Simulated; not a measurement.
# P2Fe2Se5, r2SCAN: a self-consistent calculation at fixed positions

Program: an electronic-structure code (development build), plane waves with its own PAW datasets. The cell is a crystal's, with a point defect. It was generated, and needn't be a real material.

## Input

Lengths are in Å, energies in eV and positions fractional. Keys for the starting density, mixing and convergence are left out.

```yaml
crystal:
  lattice:
    - [6.240314, -0.009738, -0.014168]
    - [-3.12859, 5.37887, 0.063247]
    - [-3.137893, 1.864522, 6.588022]
  atoms:
    - { symbol: P, position: [0.556477, 0.440148, 0.667146] }
    - { symbol: Fe, position: [0.832028, 0.167703, 0.494578] }
    - { symbol: Fe, position: [0.161444, 0.838246, 0.494809] }
    - { symbol: Se, position: [0.568278, 0.054102, 0.751671] }
    - { symbol: Se, position: [0.932149, 0.771291, 0.745135] }
    - { symbol: Se, position: [0.234659, 0.435425, 0.742895] }
    - { symbol: P, position: [0.447807, 0.549208, 0.334578] }
    - { symbol: Se, position: [0.089026, 0.246624, 0.244849] }
    - { symbol: Se, position: [0.750287, 0.590166, 0.245457] }
kpoints:
  mp_grid: { grid: [4, 4, 3], shift: [0.0, 0.5, 0.5] }
magnetization:
  spin_polarized: false
scf:
  occupations: { method: fermi_dirac, width: 0.0595 }
  lower_state_search: "off"
hamiltonian:
  pseudopotentials: { kind: paw }
  xc: r2scan
total_charge: -1
basis:
  ecutwfc: 500
```

## Result

- Free energy: -37871.0707 eV per cell, -4207.8967 eV per atom (its zero depends on the PAW datasets)
- Energy extrapolated to zero smearing: -37871.0356 eV per cell
- Valence electrons: 123
- k-points at the start of the run: 24
- Spin: not polarised

Electrons near each atom are the smooth valence density's integral over a sphere (radii in Å: P 1.39, Fe 1.40, Se 1.40). The spheres may overlap, only waves up to 11 Å⁻¹ are summed, and the values aren't ionic charges.

| Atom | Electrons |
|---|---|
| P 1 | 4.98 |
| Fe 2 | 15.27 |
| Fe 3 | 15.42 |
| Se 4 | 15.11 |
| Se 5 | 15.09 |
| Se 6 | 15.08 |
| P 7 | 5.12 |
| Se 8 | 15.21 |
| Se 9 | 15.22 |

Long-wave Fourier components of the smooth valence density, as its integral over the cell times exp(-iG·r), in electrons:

| h k l | d, Å | Re | Im |
|---|---|---|---|
| 0 0 1 | 6.561 | -33.5 | 13.5 |
| 1 -1 -1 | 5.230 | 9.74 | 17.4 |
| 1 0 0 | 5.207 | 21.0 | 4.54 |
| 0 1 0 | 5.156 | -1.27 | -3.19 |
| 0 1 1 | 4.758 | -18.6 | 12.8 |
| 1 0 -1 | 4.714 | -17.9 | 10.8 |
| 1 -1 0 | 4.708 | 4.21 | 1.84 |
| 1 -1 -2 | 3.665 | -22.8 | -0.29 |
| 1 0 1 | 3.646 | -4.47 | -9.11 |
| 0 1 -1 | 3.592 | -2.86 | -11.6 |
| 0 0 2 | 3.280 | -35.1 | -1.33 |
| 0 1 2 | 3.208 | 20.2 | 4.30 |
| 1 0 -2 | 3.169 | 2.77 | -2.38 |
| 1 -1 1 | 3.160 | 9.47 | -13.3 |

This state isn't known to be the ground state.
